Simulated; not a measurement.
# Ni2As2, PBE +U: a self-consistent calculation at fixed positions

Program: an electronic-structure code (development build), plane waves with its own PAW datasets. The cell is a known structure type with other elements put in, at an estimated volume. It was generated, and needn't be a real material.

## Input

Lengths are in Å, energies in eV and positions fractional. Keys for the starting density, mixing and convergence are left out.

```yaml
crystal:
  lattice:
    - [2.70390944, 2.70390944, 0.0]
    - [-2.70390944, 2.70390944, 0.0]
    - [0.0, 0.0, 5.40781888]
  atoms:
    - { symbol: Ni, position: [0.0, 0.0, 0.0], spin: 3.0 }
    - { symbol: Ni, position: [0.5, 0.5, 0.5], spin: 3.0 }
    - { symbol: As, position: [0.5, 0.0, 0.25] }
    - { symbol: As, position: [0.0, 0.5, 0.75] }
kpoints:
  mp_grid: { grid: [5, 5, 4], shift: [0.0, 0.0, 0.0] }
magnetization:
  spin_polarized: true
scf:
  occupations: { method: fermi_dirac }
hamiltonian:
  pseudopotentials: { kind: paw }
  xc: pbe
  hubbard:
    projectors: all-electron-ortho-atomic
    sites: [{ species: Ni, l: d, u_eff: 3.37 }]
basis:
  ecutwfc: 420
```

## Result

- Free energy: -21388.1713 eV per cell, -5347.0428 eV per atom (its zero depends on the PAW datasets)
- Energy extrapolated to zero smearing: -21388.1092 eV per cell
- Valence electrons: 66
- k-points at the start of the run: 18
- Spin: collinear, with every site's spin moment under 0.01 μB

Electrons near each atom are the smooth valence density's integral over a sphere (radii in Å: Ni 1.38, As 1.40). The spheres may overlap, only waves up to 11 Å⁻¹ are summed, and the values aren't ionic charges.

| Atom | Electrons |
|---|---|
| Ni 1 | 17.79 |
| Ni 2 | 17.79 |
| As 3 | 14.07 |
| As 4 | 14.07 |

Long-wave Fourier components of the smooth valence density, as the integral over the cell of the density times exp(-iG·r), in electrons:

| h k l | d, Å | Re | Im |
|---|---|---|---|
| 0 1 1 | 3.122 | 27.8 | -20.5 |
| 0 1 -1 | 3.122 | 27.8 | 20.5 |
| 1 0 1 | 3.122 | 27.8 | 20.5 |
| 1 0 -1 | 3.122 | 27.8 | -20.5 |
| 0 0 2 | 2.704 | 7.23 | 0.00 |
| 1 1 0 | 2.704 | 7.23 | 0.00 |
| 1 -1 0 | 2.704 | 7.23 | 0.00 |
| 0 2 0 | 1.912 | 33.9 | 0.00 |
| 1 1 2 | 1.912 | 33.9 | 0.00 |
| 1 1 -2 | 1.912 | 33.9 | 0.00 |
| 1 -1 2 | 1.912 | 33.9 | 0.00 |
| 1 -1 -2 | 1.912 | 33.9 | 0.00 |
| 2 0 0 | 1.912 | 33.9 | 0.00 |
| 0 1 3 | 1.631 | 17.2 | 11.3 |

This state isn't known to be the ground state.
